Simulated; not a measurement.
# NiPd3Nd, a composed functional: a self-consistent calculation at fixed positions

Program: an electronic-structure code (development build), plane waves with its own PAW datasets. The cell is a known structure type with other elements put in, at an estimated volume. It was generated, and needn't be a real material.

## Input

Lengths are in Å, energies in eV and positions fractional. Keys for the starting density, mixing and convergence are left out.

```yaml
crystal:
  lattice:
    - [4.27929, 0.0, 0.0]
    - [0.0, 4.27929, 0.0]
    - [0.0, 0.0, 4.27929]
  atoms:
    - { symbol: Ni, position: [0.5, 0.5, 0.5], spin: -2.0 }
    - { symbol: Pd, position: [0.0, 0.5, 0.5], spin: -1.0 }
    - { symbol: Pd, position: [0.5, 0.0, 0.5], spin: 1.0 }
    - { symbol: Pd, position: [0.5, 0.5, 0.0], spin: 1.0 }
    - { symbol: Nd, position: [0.0, 0.0, 0.0], spin: -3.0 }
kpoints:
  mp_grid: { grid: [3, 3, 3], shift: [0, 0, 0] }
magnetization:
  spin_polarized: true
scf:
  occupations: { method: fermi_dirac }
hamiltonian:
  pseudopotentials: { kind: paw }
  xc: { preset: r2scan0, exx: 0.097 }
basis:
  ecutwfc: 500
```

## Result

The hybrid ran on the mesh above. Its free energy and density were then corrected to a 4×4×4 mesh, by adding the change that an r2SCAN run showed between the two meshes.

- Free energy: -34143.3251 eV per cell, -6828.6650 eV per atom (its zero depends on the PAW datasets)
- Valence electrons: 86
- Spin: collinear
- Total spin moment of the cell: about -4.2 μB

Electrons near each atom are the smooth valence density's integral over a sphere (radii in Å: Ni 1.38, Pd 1.40, Nd 1.40). The spheres may overlap, only waves up to 11 Å⁻¹ are summed, and the values aren't ionic charges. The spin moments are the program's own, from other spheres that don't overlap.

| Atom | Electrons | Spin moment, μB |
|---|---|---|
| Ni 1 | 19.63 | -0.83 |
| Pd 2 | 17.84 | 0.01 |
| Pd 3 | 17.84 | -0.11 |
| Pd 4 | 17.84 | -0.12 |
| Nd 5 | 11.57 | -3.08 |

Long-wave Fourier components of the smooth valence density, as its integral over the cell times exp(-iG·r), in electrons:

| h k l | d, Å | Re | Im |
|---|---|---|---|
| 0 0 1 | 4.279 | -20.8 | 0.00 |
| 0 1 0 | 4.279 | -20.8 | 0.00 |
| 1 0 0 | 4.279 | -20.7 | 0.00 |
| 0 1 1 | 3.026 | 8.47 | 0.00 |
| 0 1 -1 | 3.026 | 8.47 | 0.00 |
| 1 0 1 | 3.026 | 8.43 | 0.00 |
| 1 0 -1 | 3.026 | 8.43 | 0.00 |
| 1 1 0 | 3.026 | 8.43 | 0.00 |
| 1 -1 0 | 3.026 | 8.43 | 0.00 |
| 1 1 1 | 2.471 | 21.8 | 0.00 |
| 1 1 -1 | 2.471 | 21.8 | 0.00 |
| 1 -1 1 | 2.471 | 21.8 | 0.00 |
| 1 -1 -1 | 2.471 | 21.8 | 0.00 |
| 0 0 2 | 2.140 | 39.3 | 0.00 |

This state isn't known to be the ground state. A hybrid can settle in a wrong state on a partly filled d or f shell, so these values are doubtful.
